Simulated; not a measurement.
# Cl6HfCs2, HSE06: a self-consistent calculation at fixed positions

Program: an electronic-structure code (development build), plane waves with its own PAW datasets. The cell is a known structure type with other elements put in, at an estimated volume. It was generated, and needn't be a real material.

## Input

Lengths are in Å, energies in eV and positions fractional. Keys for the starting density, mixing and convergence are left out.

```yaml
crystal:
  lattice:
    - [0.0, 5.234108, 5.234108]
    - [5.234108, 0.0, 5.234108]
    - [5.234108, 5.234108, 0.0]
  atoms:
    - { symbol: Cl, position: [0.7563, 0.2437, 0.2437] }
    - { symbol: Cl, position: [0.2437, 0.7563, 0.2437] }
    - { symbol: Cl, position: [0.2437, 0.7563, 0.7563] }
    - { symbol: Cl, position: [0.7563, 0.2437, 0.7563] }
    - { symbol: Cl, position: [0.2437, 0.2437, 0.7563] }
    - { symbol: Cl, position: [0.7563, 0.7563, 0.2437] }
    - { symbol: Hf, position: [0.0, 0.0, 0.0] }
    - { symbol: Cs, position: [0.25, 0.25, 0.25] }
    - { symbol: Cs, position: [0.75, 0.75, 0.75] }
kpoints:
  mp_grid: { grid: [2, 2, 2], shift: [0, 0, 0] }
magnetization:
  spin_polarized: false
scf:
  occupations: { method: fermi_dirac, width: 0.1065 }
hamiltonian:
  pseudopotentials: { kind: paw }
  xc: hse06
basis:
  ecutwfc: 420
```

## Result

The hybrid ran on the mesh above. Its free energy and density were then corrected to a 3×3×3 mesh, by adding the change that a PBE run showed between the two meshes.

- Free energy: -33572.6811 eV per cell, -3730.2979 eV per atom (its zero depends on the PAW datasets)
- Valence electrons: 86
- k-points at the start of the run: 3
- Spin: not polarised

Electrons near each atom are the smooth valence density's integral over a sphere (radii in Å: Cl 1.28, Hf 1.40, Cs 1.40). The spheres may overlap, only waves up to 11 Å⁻¹ are summed, and the values aren't ionic charges.

| Atom | Electrons |
|---|---|
| Cl 1 | 6.24 |
| Cl 2 | 6.24 |
| Cl 3 | 6.24 |
| Cl 4 | 6.24 |
| Cl 5 | 6.24 |
| Cl 6 | 6.24 |
| Hf 7 | 23.62 |
| Cs 8 | 6.68 |
| Cs 9 | 6.68 |

Long-wave Fourier components of the smooth valence density, as its integral over the cell times exp(-iG·r), in electrons:

| h k l | d, Å | Re | Im |
|---|---|---|---|
| 0 0 1 | 6.044 | 24.2 | 0.00 |
| 0 1 0 | 6.044 | 24.2 | 0.00 |
| 1 0 0 | 6.044 | 24.2 | 0.00 |
| 1 1 1 | 6.044 | 24.2 | 0.00 |
| 0 1 1 | 5.234 | 21.4 | 0.00 |
| 1 0 1 | 5.234 | 21.4 | 0.00 |
| 1 1 0 | 5.234 | 21.4 | 0.00 |
| 0 1 -1 | 3.701 | 18.8 | 0.00 |
| 1 0 -1 | 3.701 | 18.8 | 0.00 |
| 1 1 2 | 3.701 | 18.8 | 0.00 |
| 1 2 1 | 3.701 | 18.8 | 0.00 |
| 1 -1 0 | 3.701 | 18.8 | 0.00 |
| 2 1 1 | 3.701 | 18.8 | 0.00 |
| 0 1 2 | 3.156 | 17.4 | 0.00 |

This state isn't known to be the ground state.
